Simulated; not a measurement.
# Li5C5Bi, r2SCAN with spin-orbit coupling: a self-consistent calculation at fixed positions

Program: an electronic-structure code (development build), plane waves with its own PAW datasets. The cell is a known structure type with other elements put in, at an estimated volume. It was generated, and needn't be a real material.

## Input

Lengths are in Å, energies in eV and positions fractional. Keys for the starting density, mixing and convergence are left out.

```yaml
crystal:
  lattice:
    - [0.0, 3.952091, 0.0]
    - [4.823059, -1.976046, 0.0]
    - [1.874377, 0.0, -5.431279]
  atoms:
    - { symbol: Li, position: [0.307, 0.614, 0.853] }
    - { symbol: Li, position: [0.693, 0.386, 0.147] }
    - { symbol: C, position: [0.1426, 0.2852, 0.1736] }
    - { symbol: C, position: [0.8574, 0.7148, 0.8264] }
    - { symbol: Bi, position: [0.0, 0.0, 0.0] }
    - { symbol: C, position: [0.1576, 0.3152, 0.686] }
    - { symbol: C, position: [0.8424, 0.6848, 0.314] }
    - { symbol: Li, position: [0.0, 0.0, 0.5] }
    - { symbol: Li, position: [0.286, 0.572, 0.346] }
    - { symbol: Li, position: [0.714, 0.428, 0.654] }
    - { symbol: C, position: [0.5, 0.0, 0.0] }
kpoints:
  mp_grid: { grid: [5, 4, 4], shift: [0.5, 0.0, 0.0] }
magnetization:
  noncollinear: true
  spin_orbit: true
scf:
  occupations: { method: methfessel_paxton, width: 0.2113 }
hamiltonian:
  pseudopotentials: { kind: paw_fr }
  xc: r2scan
basis:
  ecutwfc: 500
```

## Result

- Free energy: -14636.3817 eV per cell, -1330.5802 eV per atom (its zero depends on the PAW datasets)
- Energy extrapolated to zero smearing: -14636.3827 eV per cell
- Valence electrons: 50
- k-points at the start of the run: 42
- Spin: spinor wavefunctions, with every site's spin moment under 0.01 μB

Electrons near each atom are the smooth valence density's integral over a sphere (radii in Å: Li 1.40, C 1.06, Bi 1.40). The spheres may overlap, only waves up to 11 Å⁻¹ are summed, and the values aren't ionic charges.

| Atom | Electrons |
|---|---|
| Li 1 | 3.99 |
| Li 2 | 3.99 |
| C 3 | 3.79 |
| C 4 | 3.79 |
| Bi 5 | 14.49 |
| C 6 | 3.76 |
| C 7 | 3.76 |
| Li 8 | 3.78 |
| Li 9 | 3.93 |
| Li 10 | 3.93 |
| C 11 | 3.90 |

Long-wave Fourier components of the smooth valence density, as its integral over the cell times exp(-iG·r), in electrons:

| h k l | d, Å | Re | Im |
|---|---|---|---|
| 0 0 1 | 5.431 | 13.5 | 0.00 |
| 0 1 0 | 4.559 | 4.52 | 0.00 |
| 0 1 1 | 4.239 | 10.9 | 0.00 |
| 1 0 0 | 3.626 | 12.9 | 0.00 |
| 1 -1 0 | 3.626 | 12.9 | 0.00 |
| 1 -1 -1 | 3.215 | 3.92 | 0.00 |
| 1 0 1 | 3.215 | 3.91 | 0.00 |
| 0 1 -1 | 3.038 | 9.64 | 0.00 |
| 1 0 -1 | 2.850 | 3.04 | 0.00 |
| 1 -1 1 | 2.850 | 3.04 | 0.00 |
| 0 1 2 | 2.763 | 4.60 | 0.00 |
| 0 0 2 | 2.716 | 3.23 | 0.00 |
| 1 1 1 | 2.450 | 3.06 | 0.00 |
| 1 -2 -1 | 2.450 | 3.06 | 0.00 |

A later search on this cell and these settings reached a state 4.8 meV per atom lower, so the state above isn't the ground state.
